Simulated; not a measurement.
# ScSb, r2SCAN: a self-consistent calculation at fixed positions

Program: an electronic-structure code (development build), plane waves with its own PAW datasets. The cell is a known structure type with other elements put in, at an estimated volume. It was generated, and needn't be a real material.

## Input

Lengths are in Å, energies in eV and positions fractional. Keys for the starting density, mixing and convergence are left out.

```yaml
crystal:
  lattice:
    - [0.0, 3.045406, 3.045406]
    - [3.045406, 0.0, 3.045406]
    - [3.045406, 3.045406, 0.0]
  atoms:
    - { symbol: Sc, position: [0.0, 0.0, 0.0] }
    - { symbol: Sb, position: [0.5, 0.5, 0.5] }
kpoints:
  mp_grid: { grid: [5, 5, 5], shift: [0.0, 0.0, 0.0] }
magnetization:
  spin_polarized: false
scf:
  occupations: { method: methfessel_paxton, width: 0.0184 }
  lower_state_search: "off"
hamiltonian:
  pseudopotentials: { kind: paw }
  xc: r2scan
basis:
  ecutwfc: 500
```

## Result

- Free energy: -8641.8567 eV per cell, -4320.9284 eV per atom (its zero depends on the PAW datasets)
- Energy extrapolated to zero smearing: -8641.8567 eV per cell
- Valence electrons: 26
- k-points at the start of the run: 10
- Spin: not polarised

Electrons near each atom are the smooth valence density's integral over a sphere (radii in Å: Sc 1.40, Sb 1.40). The spheres may overlap, only waves up to 11 Å⁻¹ are summed, and the values aren't ionic charges.

| Atom | Electrons |
|---|---|
| Sc 1 | 9.29 |
| Sb 2 | 13.25 |

Long-wave Fourier components of the smooth valence density, as its integral over the cell times exp(-iG·r), in electrons:

| h k l | d, Å | Re | Im |
|---|---|---|---|
| 0 0 1 | 3.517 | -3.07 | 0.00 |
| 0 1 0 | 3.517 | -3.07 | 0.00 |
| 1 0 0 | 3.517 | -3.07 | 0.00 |
| 1 1 1 | 3.517 | -3.07 | 0.00 |
| 0 1 1 | 3.045 | 15.3 | 0.00 |
| 1 0 1 | 3.045 | 15.3 | 0.00 |
| 1 1 0 | 3.045 | 15.3 | 0.00 |
| 0 1 -1 | 2.153 | 10.8 | 0.00 |
| 1 0 -1 | 2.153 | 10.8 | 0.00 |
| 1 1 2 | 2.153 | 10.8 | 0.00 |
| 1 2 1 | 2.153 | 10.8 | 0.00 |
| 1 -1 0 | 2.153 | 10.8 | 0.00 |
| 2 1 1 | 2.153 | 10.8 | 0.00 |
| 0 1 2 | 1.836 | -1.56 | 0.00 |

This state isn't known to be the ground state.
